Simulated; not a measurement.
# Ag8S4, r2SCAN: a self-consistent calculation at fixed positions

Program: an electronic-structure code (development build), plane waves with its own PAW datasets. The cell is a slab in vacuum. It was generated, and needn't be a real material.

## Input

Lengths are in Å, energies in eV and positions fractional. Keys for the starting density, mixing and convergence are left out.

```yaml
crystal:
  lattice:
    - [6.680274, 0.0, 0.0]
    - [-0.072454, 7.797137, 0.0]
    - [0.0, 0.0, 20.35441547]
  atoms:
    - { symbol: Ag, position: [0.294076, 0.357728, 0.56361568] }
    - { symbol: Ag, position: [0.80871, 0.970773, 0.53327924] }
    - { symbol: Ag, position: [0.671566, 0.505692, 0.43910272] }
    - { symbol: Ag, position: [0.191744, 0.918844, 0.45899376] }
    - { symbol: Ag, position: [0.032613, 0.291645, 0.45035761] }
    - { symbol: Ag, position: [0.535923, 0.173591, 0.45175025] }
    - { symbol: Ag, position: [0.019909, 0.607266, 0.54897886] }
    - { symbol: Ag, position: [0.5308, 0.765605, 0.54544262] }
    - { symbol: S, position: [0.288277, 0.050699, 0.58240019] }
    - { symbol: S, position: [0.757014, 0.315677, 0.53658466] }
    - { symbol: S, position: [0.748609, 0.839113, 0.41759981] }
    - { symbol: S, position: [0.245463, 0.605794, 0.47741628] }
kpoints:
  mp_grid: { grid: [3, 3, 1], shift: [0.0, 0.5, 0.0] }
magnetization:
  spin_polarized: false
scf:
  occupations: { method: cold, width: 0.0155 }
  lower_state_search: "off"
hamiltonian:
  pseudopotentials: { kind: paw }
  xc: r2scan
efield:
  axis: 3
  dipole_correction: true
basis:
  ecutwfc: 500
```

## Result

- Free energy: -64449.1474 eV per cell, -5370.7623 eV per atom (its zero depends on the PAW datasets)
- Energy extrapolated to zero smearing: -64449.1474 eV per cell
- Valence electrons: 176
- k-points at the start of the run: 5
- Spin: not polarised

Electrons near each atom are the smooth valence density's integral over a sphere (radii in Å: Ag 1.40, S 1.32). The spheres may overlap, only waves up to 11 Å⁻¹ are summed, and the values aren't ionic charges.

| Atom | Electrons |
|---|---|
| Ag 1 | 18.02 |
| Ag 2 | 18.01 |
| Ag 3 | 17.95 |
| Ag 4 | 17.91 |
| Ag 5 | 17.90 |
| Ag 6 | 17.92 |
| Ag 7 | 18.23 |
| Ag 8 | 17.97 |
| S 9 | 5.11 |
| S 10 | 5.25 |
| S 11 | 5.07 |
| S 12 | 5.57 |

Long-wave Fourier components of the smooth valence density, as its integral over the cell times exp(-iG·r), in electrons:

| h k l | d, Å | Re | Im |
|---|---|---|---|
| 0 0 1 | 20.354 | -165 | -0.46 |
| 0 0 2 | 10.177 | 135 | 0.87 |
| 0 1 0 | 7.797 | -2.66 | -4.13 |
| 0 1 1 | 7.281 | -4.23 | 1.93 |
| 0 1 -1 | 7.281 | 8.16 | 4.88 |
| 0 0 3 | 6.785 | -91.6 | -1.16 |
| 1 0 0 | 6.680 | -1.16 | 0.24 |
| 1 0 1 | 6.347 | 8.16 | 0.11 |
| 1 0 -1 | 6.347 | -7.11 | -1.08 |
| 0 1 2 | 6.189 | 12.7 | 1.58 |
| 0 1 -2 | 6.189 | -12.5 | -4.33 |
| 1 0 2 | 5.585 | -11.0 | -0.04 |
| 1 0 -2 | 5.585 | 13.3 | 2.32 |
| 0 1 3 | 5.118 | -22.4 | -5.95 |

This state isn't known to be the ground state.
